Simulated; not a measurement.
# Cd4OSb2Pb2Mg4, r2SCAN: a self-consistent calculation at fixed positions

Program: an electronic-structure code (development build), plane waves with its own PAW datasets. The cell is a stack of two films. It was generated, and needn't be a real material.

## Input

Lengths are in Å, energies in eV and positions fractional. Keys for the starting density, mixing and convergence are left out.

```yaml
crystal:
  lattice:
    - [4.840683, 0.024169, -0.010771]
    - [2.462387, 8.392093, -0.031886]
    - [-0.021553, -0.030483, 9.652662]
  atoms:
    - { symbol: Cd, position: [0.4422, 0.91648, 0.43012] }
    - { symbol: Cd, position: [0.952239, 0.754412, 0.119717] }
    - { symbol: O, position: [0.186833, 0.407437, 0.046093] }
    - { symbol: Sb, position: [0.557463, 0.582842, 0.350238] }
    - { symbol: Sb, position: [0.863674, 0.055011, 0.227103] }
    - { symbol: Cd, position: [0.191224, 0.302058, 0.296962] }
    - { symbol: Cd, position: [0.589457, 0.444837, 0.052901] }
    - { symbol: Pb, position: [0.955562, 0.252955, 0.63427] }
    - { symbol: Pb, position: [0.724442, 0.823225, 0.802126] }
    - { symbol: Mg, position: [0.780011, 0.650923, 0.586756] }
    - { symbol: Mg, position: [0.499098, 0.209674, 0.797388] }
    - { symbol: Mg, position: [0.11094, 0.927493, 0.669066] }
    - { symbol: Mg, position: [0.884332, 0.465764, 0.889753] }
kpoints:
  mp_grid: { grid: [4, 2, 2], shift: [0.5, 0.0, 0.0] }
magnetization:
  spin_polarized: false
scf:
  occupations: { method: gaussian, width: 0.0549 }
  lower_state_search: "off"
hamiltonian:
  pseudopotentials: { kind: paw }
  xc: r2scan
basis:
  ecutwfc: 500
```

## Result

- Free energy: -78181.9348 eV per cell, -6013.9950 eV per atom (its zero depends on the PAW datasets)
- Energy extrapolated to zero smearing: -78181.9276 eV per cell
- Valence electrons: 184
- k-points at the start of the run: 8
- Spin: not polarised

Electrons near each atom are the smooth valence density's integral over a sphere (radii in Å: Cd 1.40, O 0.95, Sb 1.40, Pb 1.40, Mg 1.40). The spheres may overlap, only waves up to 11 Å⁻¹ are summed, and the values aren't ionic charges.

| Atom | Electrons |
|---|---|
| Cd 1 | 18.65 |
| Cd 2 | 18.57 |
| O 3 | 5.58 |
| Sb 4 | 13.08 |
| Sb 5 | 12.99 |
| Cd 6 | 18.47 |
| Cd 7 | 18.87 |
| Pb 8 | 12.10 |
| Pb 9 | 12.21 |
| Mg 10 | 8.99 |
| Mg 11 | 8.74 |
| Mg 12 | 8.95 |
| Mg 13 | 9.32 |

Long-wave Fourier components of the smooth valence density, as its integral over the cell times exp(-iG·r), in electrons:

| h k l | d, Å | Re | Im |
|---|---|---|---|
| 0 0 1 | 9.652 | 1.37 | -22.2 |
| 0 1 0 | 8.380 | -9.18 | 2.36 |
| 0 1 -1 | 6.348 | -26.7 | -12.2 |
| 0 1 1 | 6.308 | -29.0 | 4.09 |
| 0 0 2 | 4.826 | -15.0 | -5.56 |
| 1 1 0 | 4.663 | -16.0 | -12.9 |
| 1 0 0 | 4.638 | 5.33 | 22.0 |
| 1 1 -1 | 4.208 | 4.56 | 42.1 |
| 0 1 -2 | 4.194 | -28.4 | 14.2 |
| 0 2 0 | 4.190 | -5.23 | 29.4 |
| 1 1 1 | 4.189 | 19.2 | 30.8 |
| 1 0 -1 | 4.184 | 25.5 | 13.1 |
| 1 0 1 | 4.176 | -4.18 | 19.8 |
| 0 1 2 | 4.171 | -15.6 | 16.3 |

This state isn't known to be the ground state.
